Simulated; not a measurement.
# O8Si4Ni2, PBE: a self-consistent calculation at fixed positions

Program: an electronic-structure code (development build), plane waves with its own PAW datasets. The cell is a known structure type with other elements put in, then strained and with its atoms displaced. It was generated, and needn't be a real material.

## Input

Lengths are in Å, energies in eV and positions fractional. Keys for the starting density, mixing and convergence are left out.

```yaml
crystal:
  lattice:
    - [5.482377, 3.03452, -0.052785]
    - [5.426929, -2.941693, -0.126601]
    - [1.72226, -0.042235, -4.782185]
  atoms:
    - { symbol: O, position: [0.476883, 0.804636, 0.00773] }
    - { symbol: O, position: [0.191028, 0.496731, 0.472345] }
    - { symbol: O, position: [0.518054, 0.194712, 0.991548] }
    - { symbol: O, position: [0.812715, 0.474987, 0.561207] }
    - { symbol: Si, position: [0.962281, 0.688887, 0.398881] }
    - { symbol: Si, position: [0.283041, 0.083175, 0.118843] }
    - { symbol: Si, position: [0.056499, 0.29421, 0.625799] }
    - { symbol: Si, position: [0.720704, 0.910269, 0.871427] }
    - { symbol: Ni, position: [0.369116, 0.623291, 0.727343] }
    - { symbol: Ni, position: [0.654001, 0.371676, 0.223043] }
    - { symbol: O, position: [0.935463, 0.791579, 0.040263] }
    - { symbol: O, position: [0.236695, 0.022068, 0.497149] }
    - { symbol: O, position: [0.045771, 0.214749, 0.968383] }
    - { symbol: O, position: [0.746384, 0.962794, 0.537959] }
kpoints:
  mp_grid: { grid: [4, 4, 4], shift: [0.0, 0.0, 0.5] }
magnetization:
  spin_polarized: false
scf:
  occupations: { method: fermi_dirac }
  lower_state_search: "off"
hamiltonian:
  pseudopotentials: { kind: paw }
  xc: pbe
basis:
  ecutwfc: 420
```

## Result

- Free energy: -18757.2918 eV per cell, -1339.8066 eV per atom (its zero depends on the PAW datasets)
- Energy extrapolated to zero smearing: -18757.1399 eV per cell
- Valence electrons: 100
- k-points at the start of the run: 32
- Spin: not polarised

Electrons near each atom are the smooth valence density's integral over a sphere (radii in Å: O 0.95, Si 1.40, Ni 1.38). The spheres may overlap, only waves up to 11 Å⁻¹ are summed, and the values aren't ionic charges.

| Atom | Electrons |
|---|---|
| O 1 | 5.83 |
| O 2 | 6.14 |
| O 3 | 5.80 |
| O 4 | 6.06 |
| Si 5 | 7.56 |
| Si 6 | 6.39 |
| Si 7 | 8.28 |
| Si 8 | 7.08 |
| Ni 9 | 17.19 |
| Ni 10 | 17.17 |
| O 11 | 5.96 |
| O 12 | 5.84 |
| O 13 | 6.01 |
| O 14 | 5.91 |

Long-wave Fourier components of the smooth valence density, as its integral over the cell times exp(-iG·r), in electrons:

| h k l | d, Å | Re | Im |
|---|---|---|---|
| 1 0 0 | 5.213 | -12.9 | 1.64 |
| 1 1 0 | 5.100 | 17.7 | -2.38 |
| 0 1 0 | 5.099 | -14.2 | -0.86 |
| 0 0 1 | 4.752 | 0.57 | 2.43 |
| 1 1 1 | 4.325 | 1.68 | -0.92 |
| 0 1 1 | 3.881 | -9.50 | -3.42 |
| 1 0 1 | 3.829 | 11.0 | 3.10 |
| 1 0 -1 | 3.262 | -24.2 | 5.52 |
| 0 1 -1 | 3.177 | 23.8 | -2.53 |
| 1 1 -1 | 2.988 | 1.44 | -0.26 |
| 2 1 0 | 2.988 | -22.3 | 0.72 |
| 1 -1 0 | 2.987 | -3.87 | 1.05 |
| 2 1 1 | 2.960 | 27.9 | 0.86 |
| 1 2 1 | 2.941 | -22.7 | -2.13 |

This state isn't known to be the ground state.
